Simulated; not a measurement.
# SrGeO3, a composed functional: a self-consistent calculation at fixed positions

Program: an electronic-structure code (development build), plane waves with its own PAW datasets. The cell is strained, with displaced atoms. It was generated, and needn't be a real material.

## Input

Lengths are in Å, energies in eV and positions fractional. Keys for the starting density, mixing and convergence are left out.

```yaml
crystal:
  lattice:
    - [3.687703, -0.014071, -0.005794]
    - [-0.014071, 3.674988, -0.037906]
    - [-0.005794, -0.037906, 3.685155]
  atoms:
    - { symbol: Sr, position: [0.017976, 0.027622, 0.0598] }
    - { symbol: Ge, position: [0.51091, 0.486979, 0.507394] }
    - { symbol: O, position: [0.034758, 0.52591, 0.526437] }
    - { symbol: O, position: [0.47271, 0.986598, 0.47242] }
    - { symbol: O, position: [0.525807, 0.511228, 0.018651] }
kpoints:
  mp_grid: { grid: [5, 5, 5], shift: [0.5, 0.0, 0.5] }
magnetization:
  spin_polarized: false
scf:
  occupations: { method: fermi_dirac, width: 0.0246 }
  lower_state_search: "off"
hamiltonian:
  pseudopotentials: { kind: paw }
  xc:
    exchange: { pbe: { weight: 1.0, kappa: 0.589, mu: 0.217 } }
    correlation: lyp
basis:
  ecutwfc: 420
```

## Result

- Free energy: -9530.1176 eV per cell, -1906.0235 eV per atom (its zero depends on the PAW datasets)
- Energy extrapolated to zero smearing: -9530.1176 eV per cell
- Valence electrons: 42
- k-points at the start of the run: 63
- Spin: not polarised

Electrons near each atom are the smooth valence density's integral over a sphere (radii in Å: Sr 1.40, Ge 1.40, O 0.95). The spheres may overlap, only waves up to 11 Å⁻¹ are summed, and the values aren't ionic charges.

| Atom | Electrons |
|---|---|
| Sr 1 | 8.31 |
| Ge 2 | 15.14 |
| O 3 | 5.90 |
| O 4 | 5.91 |
| O 5 | 5.90 |

Long-wave Fourier components of the smooth valence density, as the integral over the cell of the density times exp(-iG·r), in electrons:

| h k l | d, Å | Re | Im |
|---|---|---|---|
| 1 0 0 | 3.688 | -9.68 | -1.09 |
| 0 0 1 | 3.685 | -9.96 | -2.29 |
| 0 1 0 | 3.674 | -9.68 | -0.27 |
| 0 1 -1 | 2.629 | 8.43 | 2.12 |
| 1 -1 0 | 2.613 | 8.40 | -1.61 |
| 1 0 -1 | 2.611 | 8.37 | 1.21 |
| 1 0 1 | 2.602 | 8.20 | 1.28 |
| 1 1 0 | 2.593 | 8.61 | -1.41 |
| 0 1 1 | 2.575 | 7.83 | -3.26 |
| 1 -1 1 | 2.144 | 4.92 | 0.12 |
| 1 1 -1 | 2.138 | 5.02 | -1.07 |
| 1 -1 -1 | 2.119 | 4.77 | 2.09 |
| 1 1 1 | 2.104 | 3.39 | -2.83 |
| 2 0 0 | 1.844 | 16.3 | -2.47 |

This state isn't known to be the ground state.
